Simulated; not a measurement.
# O, PBE: a self-consistent calculation at fixed positions

Program: an electronic-structure code (development build), plane waves with its own PAW datasets. The system is an isolated atom, molecule or cluster in a periodic box.

## Input

Lengths are in Å, energies in eV and positions fractional. Keys for the starting density, mixing and convergence are left out.

```yaml
crystal:
  lattice:
    - [6.36734, 0.0, 0.0]
    - [0.0, 7.917839, 0.0]
    - [0.0, 0.0, 8.432816]
  atoms:
    - { symbol: O, position: [0.70637, 0.5131, 0.506253] }
kpoints:
  mp_grid: { grid: [1, 1, 1], shift: [0.0, 0.0, 0.0] }
magnetization:
  spin_polarized: false
scf:
  occupations: { method: fermi_dirac }
  lower_state_search: "off"
hamiltonian:
  pseudopotentials: { kind: paw }
  xc: pbe
basis:
  ecutwfc: 420
```

## Result

- Free energy: -560.3364 eV per cell, -560.3364 eV per atom (its zero depends on the PAW datasets)
- Energy extrapolated to zero smearing: -560.1454 eV per cell
- Valence electrons: 6
- k-points at the start of the run: 1
- Spin: not polarised

Electrons near each atom are the smooth valence density's integral over a sphere (radii in Å: O 0.95). The spheres may overlap, only waves up to 11 Å⁻¹ are summed, and the values aren't ionic charges.

| Atom | Electrons |
|---|---|
| O 1 | 5.00 |

Long-wave Fourier components of the smooth valence density, as its integral over the cell times exp(-iG·r), in electrons:

| h k l | d, Å | Re | Im |
|---|---|---|---|
| 0 0 1 | 8.433 | -5.70 | 0.22 |
| 0 1 0 | 7.918 | -5.65 | 0.47 |
| 1 0 0 | 6.367 | -1.49 | 5.30 |
| 0 1 1 | 5.772 | 5.36 | -0.66 |
| 0 1 -1 | 5.772 | 5.40 | -0.23 |
| 1 0 1 | 5.082 | 1.22 | -5.10 |
| 1 0 -1 | 5.082 | 1.62 | -4.99 |
| 1 1 0 | 4.962 | 0.99 | -5.12 |
| 1 -1 0 | 4.962 | 1.82 | -4.89 |
| 1 1 1 | 4.277 | -0.76 | 4.92 |
| 1 1 -1 | 4.277 | -1.14 | 4.85 |
| 1 -1 1 | 4.277 | -1.55 | 4.73 |
| 1 -1 -1 | 4.277 | -1.92 | 4.59 |
| 0 0 2 | 4.216 | 4.94 | -0.39 |

This state isn't known to be the ground state.
